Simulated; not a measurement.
# Ti4Cl8, r2SCAN: a self-consistent calculation at fixed positions

Program: an electronic-structure code (development build), plane waves with its own PAW datasets. The cell is strained, with displaced atoms. It was generated, and needn't be a real material.

## Input

Lengths are in Å, energies in eV and positions fractional. Keys for the starting density, mixing and convergence are left out.

```yaml
crystal:
  lattice:
    - [5.463977, 3.153357, 0.021472]
    - [-3.575194, 6.189875, -0.038512]
    - [3.659384, 0.011924, 6.020217]
  atoms:
    - { symbol: Ti, position: [0.999809, 0.012048, 0.960584], spin: 1.0 }
    - { symbol: Ti, position: [0.960222, 0.485265, 0.03745], spin: -1.0 }
    - { symbol: Ti, position: [0.460493, 0.274809, 0.982783], spin: -1.0 }
    - { symbol: Ti, position: [0.478526, 0.773067, 0.006051], spin: 1.0 }
    - { symbol: Cl, position: [0.028999, 0.293842, 0.242186] }
    - { symbol: Cl, position: [0.052393, 0.815857, 0.243497] }
    - { symbol: Cl, position: [0.591684, 0.041822, 0.212041] }
    - { symbol: Cl, position: [0.540733, 0.517257, 0.250239] }
    - { symbol: Cl, position: [0.474588, 0.422321, 0.74142] }
    - { symbol: Cl, position: [0.491653, 0.953989, 0.740205] }
    - { symbol: Cl, position: [0.937754, 0.211476, 0.787729] }
    - { symbol: Cl, position: [0.931602, 0.646783, 0.739133] }
kpoints:
  mp_grid: { grid: [3, 3, 3], shift: [0.0, 0.5, 0.0] }
magnetization:
  spin_polarized: true
scf:
  occupations: { method: cold, width: 0.059 }
hamiltonian:
  pseudopotentials: { kind: paw }
  xc: r2scan
basis:
  ecutwfc: 500
```

## Result

- Free energy: -18704.9337 eV per cell, -1558.7445 eV per atom (its zero depends on the PAW datasets)
- Energy extrapolated to zero smearing: -18704.9337 eV per cell
- Valence electrons: 104
- k-points at the start of the run: 14
- Spin: collinear
- Total spin moment of the cell: about 0.0 μB

Electrons near each atom are the smooth valence density's integral over a sphere (radii in Å: Ti 1.40, Cl 1.28). The spheres may overlap, only waves up to 11 Å⁻¹ are summed, and the values aren't ionic charges. The spin moments are the program's own, from other spheres that don't overlap.

| Atom | Electrons | Spin moment, μB |
|---|---|---|
| Ti 1 | 10.93 | 1.26 |
| Ti 2 | 10.96 | -1.37 |
| Ti 3 | 11.04 | -1.17 |
| Ti 4 | 10.78 | 1.41 |
| Cl 5 | 6.34 | -0.01 |
| Cl 6 | 6.28 | -0.01 |
| Cl 7 | 6.34 | 0.01 |
| Cl 8 | 6.32 | 0.00 |
| Cl 9 | 6.33 | -0.01 |
| Cl 10 | 6.29 | 0.01 |
| Cl 11 | 6.43 | -0.01 |
| Cl 12 | 6.24 | 0.00 |

Long-wave Fourier components of the smooth valence density, as its integral over the cell times exp(-iG·r), in electrons:

| h k l | d, Å | Re | Im |
|---|---|---|---|
| 0 1 0 | 6.830 | -1.29 | -5.17 |
| 0 0 1 | 6.000 | 42.5 | 0.82 |
| 1 0 1 | 5.599 | -0.41 | -2.67 |
| 1 0 0 | 5.568 | 0.03 | 3.77 |
| 0 1 -1 | 5.359 | -0.51 | -6.00 |
| 1 -1 1 | 4.652 | 1.99 | 4.38 |
| 1 1 0 | 4.642 | -0.17 | -3.03 |
| 1 1 1 | 4.067 | -0.82 | -4.75 |
| 1 -1 0 | 4.050 | -0.64 | 0.13 |
| 0 1 1 | 3.965 | 3.33 | -0.90 |
| 0 2 -1 | 3.435 | -3.46 | 4.91 |
| 0 2 0 | 3.415 | 2.69 | 7.08 |
| 1 -1 2 | 3.390 | 1.36 | 10.1 |
| 1 0 2 | 3.388 | 0.19 | -2.26 |

A later search on this cell and these settings reached a state 7.1 meV per atom lower, so the state above isn't the ground state.
